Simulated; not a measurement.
# O6H6Y2, PBE: a self-consistent calculation at fixed positions

Program: an electronic-structure code (development build), plane waves with its own PAW datasets. The cell is a known structure type with other elements put in, then strained and with its atoms displaced. It was generated, and needn't be a real material.

## Input

Lengths are in Å, energies in eV and positions fractional. Keys for the starting density, mixing and convergence are left out.

```yaml
crystal:
  lattice:
    - [3.24872, 5.490854, 0.039306]
    - [-3.073318, 5.389586, 0.039177]
    - [7.4e-05, 0.025996, 3.612473]
  atoms:
    - { symbol: O, position: [0.389858, 0.914131, 0.251263] }
    - { symbol: O, position: [0.093206, 0.294047, 0.761347] }
    - { symbol: O, position: [0.686548, 0.399372, 0.250015] }
    - { symbol: O, position: [0.599539, 0.084206, 0.739591] }
    - { symbol: O, position: [0.921533, 0.688597, 0.266927] }
    - { symbol: O, position: [0.306128, 0.598152, 0.74204] }
    - { symbol: H, position: [0.256674, 0.873393, 0.248031] }
    - { symbol: H, position: [0.124335, 0.128667, 0.743293] }
    - { symbol: H, position: [0.870837, 0.262448, 0.22922] }
    - { symbol: H, position: [0.737127, 0.1374, 0.723393] }
    - { symbol: H, position: [0.860471, 0.879568, 0.239083] }
    - { symbol: H, position: [0.130718, 0.738282, 0.75842] }
    - { symbol: "Y", position: [0.341768, 0.324051, 0.24117] }
    - { symbol: "Y", position: [0.665666, 0.659849, 0.754832] }
kpoints:
  mp_grid: { grid: [3, 4, 5], shift: [0.0, 0.0, 0.5] }
magnetization:
  spin_polarized: false
scf:
  occupations: { method: fermi_dirac }
  lower_state_search: "off"
hamiltonian:
  pseudopotentials: { kind: paw }
  xc: pbe
basis:
  ecutwfc: 420
```

## Result

- Free energy: -11208.7259 eV per cell, -800.6233 eV per atom (its zero depends on the PAW datasets)
- Energy extrapolated to zero smearing: -11208.7259 eV per cell
- Valence electrons: 64
- k-points at the start of the run: 31
- Spin: not polarised

Electrons near each atom are the smooth valence density's integral over a sphere (radii in Å: O 0.95, H 0.66, Y 1.40). The spheres may overlap, only waves up to 11 Å⁻¹ are summed, and the values aren't ionic charges.

| Atom | Electrons |
|---|---|
| O 1 | 5.83 |
| O 2 | 5.87 |
| O 3 | 5.79 |
| O 4 | 5.77 |
| O 5 | 5.76 |
| O 6 | 5.81 |
| H 7 | 0.98 |
| H 8 | 1.12 |
| H 9 | 0.86 |
| H 10 | 0.82 |
| H 11 | 0.87 |
| H 12 | 0.93 |
| Y 13 | 8.82 |
| Y 14 | 8.78 |

Long-wave Fourier components of the smooth valence density, as its integral over the cell times exp(-iG·r), in electrons:

| h k l | d, Å | Re | Im |
|---|---|---|---|
| 1 0 0 | 5.542 | -10.2 | -0.64 |
| 1 1 0 | 5.438 | -9.33 | -0.18 |
| 0 1 0 | 5.389 | -9.32 | -0.67 |
| 0 0 1 | 3.612 | -0.22 | 0.01 |
| 2 1 0 | 3.189 | 0.43 | 0.23 |
| 1 -1 0 | 3.160 | 0.73 | -1.27 |
| 1 2 0 | 3.102 | -0.95 | 0.31 |
| 1 0 1 | 3.036 | -0.91 | -0.41 |
| 1 1 1 | 3.029 | 1.13 | -0.99 |
| 1 0 -1 | 3.016 | 0.92 | -0.55 |
| 0 1 1 | 3.011 | -1.07 | -0.93 |
| 0 1 -1 | 2.990 | 0.47 | -0.73 |
| 1 1 -1 | 2.989 | -1.35 | -0.67 |
| 2 0 0 | 2.771 | -5.65 | -0.33 |

This state isn't known to be the ground state.
